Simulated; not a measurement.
# YPd2Si2, PBEsol: a self-consistent calculation at fixed positions

Program: an electronic-structure code (development build), plane waves with its own PAW datasets. The cell is a known structure type with other elements put in, at an estimated volume. It was generated, and needn't be a real material.

## Input

Lengths are in Å, energies in eV and positions fractional. Keys for the starting density, mixing and convergence are left out.

```yaml
crystal:
  lattice:
    - [0.0, 4.061079, 0.0]
    - [4.061079, 0.0, 0.0]
    - [2.030539, 2.030539, -4.966047]
  atoms:
    - { symbol: "Y", position: [0.0, 0.0, 0.0] }
    - { symbol: Pd, position: [0.75, 0.25, 0.5] }
    - { symbol: Pd, position: [0.25, 0.75, 0.5] }
    - { symbol: Si, position: [0.375, 0.375, 0.25] }
    - { symbol: Si, position: [0.625, 0.625, 0.75] }
kpoints:
  mp_grid: { grid: [5, 5, 4], shift: [0.0, 0.0, 0.0] }
magnetization:
  spin_polarized: false
scf:
  occupations: { method: fermi_dirac, width: 0.0212 }
  lower_state_search: "off"
hamiltonian:
  pseudopotentials: { kind: paw }
  xc: pbesol
basis:
  ecutwfc: 420
```

## Result

- Free energy: -18856.2856 eV per cell, -3771.2571 eV per atom (its zero depends on the PAW datasets)
- Energy extrapolated to zero smearing: -18856.2841 eV per cell
- Valence electrons: 55
- k-points at the start of the run: 33
- Spin: not polarised

Electrons near each atom are the smooth valence density's integral over a sphere (radii in Å: Y 1.40, Pd 1.40, Si 1.40). The spheres may overlap, only waves up to 11 Å⁻¹ are summed, and the values aren't ionic charges.

| Atom | Electrons |
|---|---|
| Y 1 | 8.88 |
| Pd 2 | 17.74 |
| Pd 3 | 17.74 |
| Si 4 | 3.85 |
| Si 5 | 3.85 |

Long-wave Fourier components of the smooth valence density, as its integral over the cell times exp(-iG·r), in electrons:

| h k l | d, Å | Re | Im |
|---|---|---|---|
| 0 0 1 | 4.966 | -22.3 | 0.00 |
| 0 1 0 | 3.759 | 4.04 | 0.00 |
| 0 1 1 | 3.759 | 4.04 | 0.00 |
| 1 0 0 | 3.759 | 4.04 | 0.00 |
| 1 0 1 | 3.759 | 4.04 | 0.00 |
| 1 1 1 | 2.872 | -15.7 | 0.00 |
| 1 -1 0 | 2.872 | -15.7 | 0.00 |
| 0 1 2 | 2.566 | 5.12 | 0.00 |
| 0 1 -1 | 2.566 | 5.12 | 0.00 |
| 1 0 2 | 2.566 | 5.12 | 0.00 |
| 1 0 -1 | 2.566 | 5.12 | 0.00 |
| 1 1 0 | 2.486 | 23.6 | 0.00 |
| 1 1 2 | 2.486 | 23.6 | 0.00 |
| 1 -1 1 | 2.486 | 23.6 | 0.00 |

This state isn't known to be the ground state.
